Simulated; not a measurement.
# Zn2CaSb2TbRhIn5, PBE: a self-consistent calculation at fixed positions

Program: an electronic-structure code (development build), plane waves with its own PAW datasets. The cell is a stack of two films. It was generated, and needn't be a real material.

## Input

Lengths are in Å, energies in eV and positions fractional. Keys for the starting density, mixing and convergence are left out.

```yaml
crystal:
  lattice:
    - [7.546222, 0.00287, -0.00582]
    - [0.001741, 4.555615, -0.004257]
    - [-0.007296, -0.008794, 9.46236]
  atoms:
    - { symbol: Zn, position: [0.0403, 0.868987, 0.063608] }
    - { symbol: Zn, position: [0.777323, 0.855396, 0.341012] }
    - { symbol: Ca, position: [0.392062, 0.357311, 0.197217] }
    - { symbol: Sb, position: [0.678346, 0.858774, 0.077748] }
    - { symbol: Sb, position: [0.152758, 0.864807, 0.333898] }
    - { symbol: Tb, position: [0.893976, 0.703014, 0.576606] }
    - { symbol: Rh, position: [0.386221, 0.697534, 0.577666] }
    - { symbol: In, position: [0.890694, 0.220455, 0.826378] }
    - { symbol: In, position: [0.190201, 0.736743, 0.842843] }
    - { symbol: In, position: [0.189382, 0.220628, 0.570826] }
    - { symbol: In, position: [0.582915, 0.706245, 0.836331] }
    - { symbol: In, position: [0.5865, 0.208465, 0.590081] }
kpoints:
  mp_grid: { grid: [3, 4, 2], shift: [0.0, 0.5, 0.5] }
magnetization:
  spin_polarized: false
scf:
  occupations: { method: fermi_dirac }
  lower_state_search: "off"
hamiltonian:
  pseudopotentials: { kind: paw }
  xc: pbe
basis:
  ecutwfc: 420
```

## Result

- Free energy: -65755.4722 eV per cell, -5479.6227 eV per atom (its zero depends on the PAW datasets)
- Energy extrapolated to zero smearing: -65754.9825 eV per cell
- Valence electrons: 165
- k-points at the start of the run: 12
- Spin: not polarised

Electrons near each atom are the smooth valence density's integral over a sphere (radii in Å: Zn 1.40, Ca 1.40, Sb 1.40, Tb 1.40, Rh 1.40, In 1.40). The spheres may overlap, only waves up to 11 Å⁻¹ are summed, and the values aren't ionic charges.

| Atom | Electrons |
|---|---|
| Zn 1 | 11.23 |
| Zn 2 | 11.24 |
| Ca 3 | 8.33 |
| Sb 4 | 13.29 |
| Sb 5 | 13.21 |
| Tb 6 | 16.99 |
| Rh 7 | 16.19 |
| In 8 | 11.42 |
| In 9 | 11.49 |
| In 10 | 11.58 |
| In 11 | 11.57 |
| In 12 | 11.51 |

Long-wave Fourier components of the smooth valence density, as its integral over the cell times exp(-iG·r), in electrons:

| h k l | d, Å | Re | Im |
|---|---|---|---|
| 0 0 1 | 9.462 | -20.1 | 17.4 |
| 1 0 0 | 7.546 | 7.03 | 1.73 |
| 1 0 -1 | 5.904 | 3.74 | 13.4 |
| 1 0 1 | 5.895 | 0.43 | 6.96 |
| 0 0 2 | 4.731 | 10.5 | -16.7 |
| 0 1 0 | 4.556 | 17.4 | 45.0 |
| 0 1 -1 | 4.108 | 2.12 | 19.0 |
| 0 1 1 | 4.102 | 11.4 | -13.6 |
| 1 0 -2 | 4.011 | 2.44 | -10.7 |
| 1 0 2 | 4.006 | 1.70 | 15.4 |
| 1 1 0 | 3.901 | 9.45 | 14.7 |
| 1 -1 0 | 3.899 | 17.3 | 0.31 |
| 2 0 0 | 3.773 | -7.01 | -6.74 |
| 1 1 -1 | 3.610 | -12.0 | -10.3 |

This state isn't known to be the ground state.
